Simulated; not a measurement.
# CuB11P12, r2SCAN: a self-consistent calculation at fixed positions

Program: an electronic-structure code (development build), plane waves with its own PAW datasets. The cell is a crystal's, with a point defect. It was generated, and needn't be a real material.

## Input

Lengths are in Å, energies in eV and positions fractional. Keys for the starting density, mixing and convergence are left out.

```yaml
crystal:
  lattice:
    - [0.0, 4.60181088, 4.60181088]
    - [4.60181088, 0.0, 4.60181088]
    - [6.90271632, 6.90271632, 0.0]
  atoms:
    - { symbol: Cu, position: [0.0, 0.0, 0.0], spin: 2.0 }
    - { symbol: B, position: [0.0, 0.0, 0.333333333] }
    - { symbol: B, position: [0.0, 0.0, 0.666666667] }
    - { symbol: B, position: [0.0, 0.5, 0.0] }
    - { symbol: B, position: [0.0, 0.5, 0.333333333] }
    - { symbol: B, position: [0.0, 0.5, 0.666666667] }
    - { symbol: B, position: [0.5, 0.0, 0.0] }
    - { symbol: B, position: [0.5, 0.0, 0.333333333] }
    - { symbol: B, position: [0.5, 0.0, 0.666666667] }
    - { symbol: B, position: [0.5, 0.5, 0.0] }
    - { symbol: B, position: [0.5, 0.5, 0.333333333] }
    - { symbol: B, position: [0.5, 0.5, 0.666666667] }
    - { symbol: P, position: [0.128540582, 0.128540582, 0.085693721] }
    - { symbol: P, position: [0.125, 0.125, 0.416666667] }
    - { symbol: P, position: [0.128540582, 0.128540582, 0.742918837] }
    - { symbol: P, position: [0.128540582, 0.614378255, 0.085693721] }
    - { symbol: P, position: [0.125, 0.625, 0.416666667] }
    - { symbol: P, position: [0.125, 0.625, 0.75] }
    - { symbol: P, position: [0.614378255, 0.128540582, 0.085693721] }
    - { symbol: P, position: [0.625, 0.125, 0.416666667] }
    - { symbol: P, position: [0.625, 0.125, 0.75] }
    - { symbol: P, position: [0.625, 0.625, 0.083333333] }
    - { symbol: P, position: [0.625, 0.625, 0.416666667] }
    - { symbol: P, position: [0.625, 0.625, 0.75] }
kpoints:
  mp_grid: { grid: [4, 4, 3], shift: [0.5, 0.5, 0.5] }
magnetization:
  spin_polarized: true
scf:
  occupations: { method: fermi_dirac, width: 0.0791 }
hamiltonian:
  pseudopotentials: { kind: paw }
  xc: r2scan
basis:
  ecutwfc: 500
```

## Result

- Free energy: -17471.4927 eV per cell, -727.9789 eV per atom (its zero depends on the PAW datasets)
- Energy extrapolated to zero smearing: -17471.4489 eV per cell
- Valence electrons: 112
- k-points at the start of the run: 16
- Spin: collinear, with every site's spin moment under 0.01 μB

Electrons near each atom are the smooth valence density's integral over a sphere (radii in Å: Cu 1.40, B 1.15, P 1.39). The spheres may overlap, only waves up to 11 Å⁻¹ are summed, and the values aren't ionic charges.

| Atom | Electrons |
|---|---|
| Cu 1 | 19.96 |
| B 2 | 3.20 |
| B 3 | 3.20 |
| B 4 | 3.20 |
| B 5 | 3.20 |
| B 6 | 3.19 |
| B 7 | 3.20 |
| B 8 | 3.20 |
| B 9 | 3.19 |
| B 10 | 3.21 |
| B 11 | 3.21 |
| B 12 | 3.21 |
| P 13 | 5.30 |
| P 14 | 5.10 |
| P 15 | 5.34 |
| P 16 | 5.30 |
| P 17 | 5.11 |
| P 18 | 5.11 |
| P 19 | 5.30 |
| P 20 | 5.11 |
| P 21 | 5.11 |
| P 22 | 5.10 |
| P 23 | 5.11 |
| P 24 | 5.11 |

Long-wave Fourier components of the smooth valence density, as its integral over the cell times exp(-iG·r), in electrons:

| h k l | d, Å | Re | Im |
|---|---|---|---|
| 0 0 1 | 7.971 | 15.3 | -0.17 |
| 1 1 1 | 5.636 | 14.8 | 0.25 |
| 0 1 0 | 5.314 | 14.7 | -0.40 |
| 0 1 1 | 5.314 | 14.5 | -0.06 |
| 1 0 0 | 5.314 | 14.7 | -0.40 |
| 1 0 1 | 5.314 | 14.5 | -0.06 |
| 1 1 0 | 4.602 | 14.1 | -0.01 |
| 1 1 2 | 4.602 | 14.4 | 0.34 |
| 0 0 2 | 3.985 | 14.0 | -0.41 |
| 0 1 2 | 3.866 | 13.6 | -0.02 |
| 0 1 -1 | 3.866 | 14.0 | -0.14 |
| 1 0 2 | 3.866 | 13.6 | -0.02 |
| 1 0 -1 | 3.866 | 14.0 | -0.14 |
| 1 -1 0 | 3.254 | 13.6 | 0.00 |

This state isn't known to be the ground state.
